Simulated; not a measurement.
# Si2Ir2, r2SCAN: a self-consistent calculation at fixed positions

Program: an electronic-structure code (development build), plane waves with its own PAW datasets. The cell is a crystal's, with a point defect. It was generated, and needn't be a real material.

## Input

Lengths are in Å, energies in eV and positions fractional. Keys for the starting density, mixing and convergence are left out.

```yaml
crystal:
  lattice:
    - [-0.030945, 4.179705, -0.042141]
    - [4.090884, -0.030945, 0.010974]
    - [2.016792, 2.124981, -4.986996]
  atoms:
    - { symbol: Si, position: [0.412633, 0.387015, 0.23828] }
    - { symbol: Si, position: [0.619942, 0.663341, 0.729954] }
    - { symbol: Ir, position: [0.757126, 0.245563, 0.51203] }
    - { symbol: Ir, position: [0.22934, 0.747926, 0.506194] }
kpoints:
  mp_grid: { grid: [5, 5, 4], shift: [0.0, 0.5, 0.5] }
magnetization:
  spin_polarized: false
scf:
  occupations: { method: fermi_dirac }
  lower_state_search: "off"
hamiltonian:
  pseudopotentials: { kind: paw }
  xc: r2scan
basis:
  ecutwfc: 500
```

## Result

- Free energy: -25176.7431 eV per cell, -6294.1858 eV per atom (its zero depends on the PAW datasets)
- Energy extrapolated to zero smearing: -25176.7253 eV per cell
- Valence electrons: 42
- k-points at the start of the run: 50
- Spin: not polarised

Electrons near each atom are the smooth valence density's integral over a sphere (radii in Å: Si 1.40, Ir 1.40). The spheres may overlap, only waves up to 11 Å⁻¹ are summed, and the values aren't ionic charges.

| Atom | Electrons |
|---|---|
| Si 1 | 3.54 |
| Si 2 | 4.06 |
| Ir 3 | 16.17 |
| Ir 4 | 16.13 |

Long-wave Fourier components of the smooth valence density, as the integral over the cell of the density times exp(-iG·r), in electrons:

| h k l | d, Å | Re | Im |
|---|---|---|---|
| 0 0 1 | 4.971 | -27.8 | 1.59 |
| 1 0 1 | 3.880 | -4.65 | 0.01 |
| 1 0 0 | 3.825 | -0.64 | 0.38 |
| 0 1 0 | 3.790 | -1.95 | 0.36 |
| 0 1 1 | 3.776 | -2.26 | 0.12 |
| 1 -1 0 | 2.945 | -17.5 | -0.30 |
| 1 1 1 | 2.902 | -17.3 | -0.47 |
| 1 0 2 | 2.622 | 3.26 | -0.07 |
| 0 1 -1 | 2.581 | 0.54 | -0.27 |
| 1 0 -1 | 2.571 | -0.26 | -0.26 |
| 0 1 2 | 2.568 | 0.43 | 0.04 |
| 1 -1 1 | 2.554 | 16.2 | -0.62 |
| 1 1 2 | 2.517 | 16.1 | -0.78 |
| 1 -1 -1 | 2.514 | 16.3 | 1.24 |

This state isn't known to be the ground state.
